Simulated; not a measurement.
# Cs2Eu2Zn2Pt6, a composed functional: a self-consistent calculation at fixed positions

Program: an electronic-structure code (development build), plane waves with its own PAW datasets. The cell is a known structure type with other elements put in, at an estimated volume. It was generated, and needn't be a real material.

## Input

Lengths are in Å, energies in eV and positions fractional. Keys for the starting density, mixing and convergence are left out.

```yaml
crystal:
  lattice:
    - [4.067428, 0.0, 0.0]
    - [2.033714, -7.451048, 0.0]
    - [0.0, 0.0, -10.836013]
  atoms:
    - { symbol: Cs, position: [0.74199, 0.51602, 0.75] }
    - { symbol: Cs, position: [0.25801, 0.48398, 0.25] }
    - { symbol: Eu, position: [0.0, 0.0, 0.0] }
    - { symbol: Eu, position: [0.0, 0.0, 0.5] }
    - { symbol: Zn, position: [0.45906, 0.08188, 0.75] }
    - { symbol: Zn, position: [0.54094, 0.91812, 0.25] }
    - { symbol: Pt, position: [0.37257, 0.25486, 0.93407] }
    - { symbol: Pt, position: [0.62743, 0.74514, 0.43407] }
    - { symbol: Pt, position: [0.62743, 0.74514, 0.06593] }
    - { symbol: Pt, position: [0.37257, 0.25486, 0.56593] }
    - { symbol: Pt, position: [0.05849, 0.88302, 0.75] }
    - { symbol: Pt, position: [0.94151, 0.11698, 0.25] }
kpoints:
  mp_grid: { grid: [5, 3, 2], shift: [0.0, 0.0, 0.0] }
magnetization:
  spin_polarized: false
scf:
  occupations: { method: cold, width: 0.0148 }
  lower_state_search: "off"
hamiltonian:
  pseudopotentials: { kind: paw }
  xc: { exchange: b88, correlation: lda }
basis:
  ecutwfc: 420
```

## Result

- Free energy: -111894.3716 eV per cell, -9324.5310 eV per atom (its zero depends on the PAW datasets)
- Energy extrapolated to zero smearing: -111894.3716 eV per cell
- Valence electrons: 184
- k-points at the start of the run: 16
- Spin: not polarised

Electrons near each atom are the smooth valence density's integral over a sphere (radii in Å: Cs 1.40, Eu 1.40, Zn 1.40, Pt 1.40). The spheres may overlap, only waves up to 11 Å⁻¹ are summed, and the values aren't ionic charges.

| Atom | Electrons |
|---|---|
| Cs 1 | 6.72 |
| Cs 2 | 6.72 |
| Eu 3 | 14.84 |
| Eu 4 | 14.84 |
| Zn 5 | 11.67 |
| Zn 6 | 11.67 |
| Pt 7 | 17.01 |
| Pt 8 | 17.01 |
| Pt 9 | 17.01 |
| Pt 10 | 17.01 |
| Pt 11 | 17.06 |
| Pt 12 | 17.06 |

Long-wave Fourier components of the smooth valence density, as its integral over the cell times exp(-iG·r), in electrons:

| h k l | d, Å | Re | Im |
|---|---|---|---|
| 0 1 0 | 7.451 | 57.8 | 0.00 |
| 0 1 1 | 6.140 | 13.7 | 0.00 |
| 0 1 -1 | 6.140 | -13.7 | 0.00 |
| 0 0 2 | 5.418 | 4.92 | 0.00 |
| 0 1 2 | 4.382 | -4.07 | 0.00 |
| 0 1 -2 | 4.382 | -4.07 | 0.00 |
| 1 0 0 | 3.924 | -7.81 | 0.00 |
| 1 1 0 | 3.924 | -7.82 | 0.00 |
| 0 2 0 | 3.725 | -8.40 | 0.00 |
| 1 0 1 | 3.689 | 20.4 | 0.00 |
| 1 0 -1 | 3.689 | -20.4 | 0.00 |
| 1 1 1 | 3.689 | -20.4 | 0.00 |
| 1 1 -1 | 3.689 | 20.4 | 0.00 |
| 0 2 1 | 3.523 | -8.68 | 0.00 |

This state isn't known to be the ground state.
